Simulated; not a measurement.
# Ag3In3La3, PBE: a self-consistent calculation at fixed positions

Program: an electronic-structure code (development build), plane waves with its own PAW datasets. The cell is a known structure type with other elements put in, at an estimated volume. It was generated, and needn't be a real material.

## Input

Lengths are in Å, energies in eV and positions fractional. Keys for the starting density, mixing and convergence are left out.

```yaml
crystal:
  lattice:
    - [7.854639, 0.0, 0.0]
    - [-3.92732, 6.802319, 0.0]
    - [0.0, 0.0, 4.386278]
  atoms:
    - { symbol: Ag, position: [0.0, 0.0, 0.5] }
    - { symbol: In, position: [0.245, 0.0, 0.0] }
    - { symbol: In, position: [0.755, 0.755, 0.0] }
    - { symbol: In, position: [0.0, 0.245, 0.0] }
    - { symbol: Ag, position: [0.3333, 0.6667, 0.0] }
    - { symbol: Ag, position: [0.6667, 0.3333, 0.0] }
    - { symbol: La, position: [0.585, 0.0, 0.5] }
    - { symbol: La, position: [0.415, 0.415, 0.5] }
    - { symbol: La, position: [0.0, 0.585, 0.5] }
kpoints:
  mp_grid: { grid: [3, 3, 4], shift: [0.0, 0.0, 0.0] }
magnetization:
  spin_polarized: false
scf:
  occupations: { method: cold, width: 0.1699 }
  lower_state_search: "off"
hamiltonian:
  pseudopotentials: { kind: paw }
  xc: pbe
basis:
  ecutwfc: 420
```

## Result

- Free energy: -58319.5465 eV per cell, -6479.9496 eV per atom (its zero depends on the PAW datasets)
- Energy extrapolated to zero smearing: -58319.5490 eV per cell
- Valence electrons: 129
- k-points at the start of the run: 12
- Spin: not polarised

Electrons near each atom are the smooth valence density's integral over a sphere (radii in Å: Ag 1.40, In 1.40, La 1.40). The spheres may overlap, only waves up to 11 Å⁻¹ are summed, and the values aren't ionic charges.

| Atom | Electrons |
|---|---|
| Ag 1 | 18.14 |
| In 2 | 11.49 |
| In 3 | 11.49 |
| In 4 | 11.49 |
| Ag 5 | 18.13 |
| Ag 6 | 18.13 |
| La 7 | 8.18 |
| La 8 | 8.17 |
| La 9 | 8.18 |

Long-wave Fourier components of the smooth valence density, as its integral over the cell times exp(-iG·r), in electrons:

| h k l | d, Å | Re | Im |
|---|---|---|---|
| 0 1 0 | 6.802 | 5.93 | 0.00 |
| 1 0 0 | 6.802 | 5.93 | 0.00 |
| 1 -1 0 | 6.802 | 5.91 | 0.00 |
| 0 0 1 | 4.386 | 25.5 | 0.00 |
| 1 1 0 | 3.927 | 28.6 | -6.97 |
| 1 -2 0 | 3.927 | 28.6 | -6.97 |
| 2 -1 0 | 3.927 | 28.6 | 6.97 |
| 0 1 1 | 3.686 | -15.5 | 0.00 |
| 0 1 -1 | 3.686 | -15.5 | 0.00 |
| 1 0 1 | 3.686 | -15.5 | 0.00 |
| 1 0 -1 | 3.686 | -15.5 | 0.00 |
| 1 -1 1 | 3.686 | -15.5 | 0.00 |
| 1 -1 -1 | 3.686 | -15.5 | 0.00 |
| 0 2 0 | 3.401 | 0.99 | 0.00 |

This state isn't known to be the ground state.
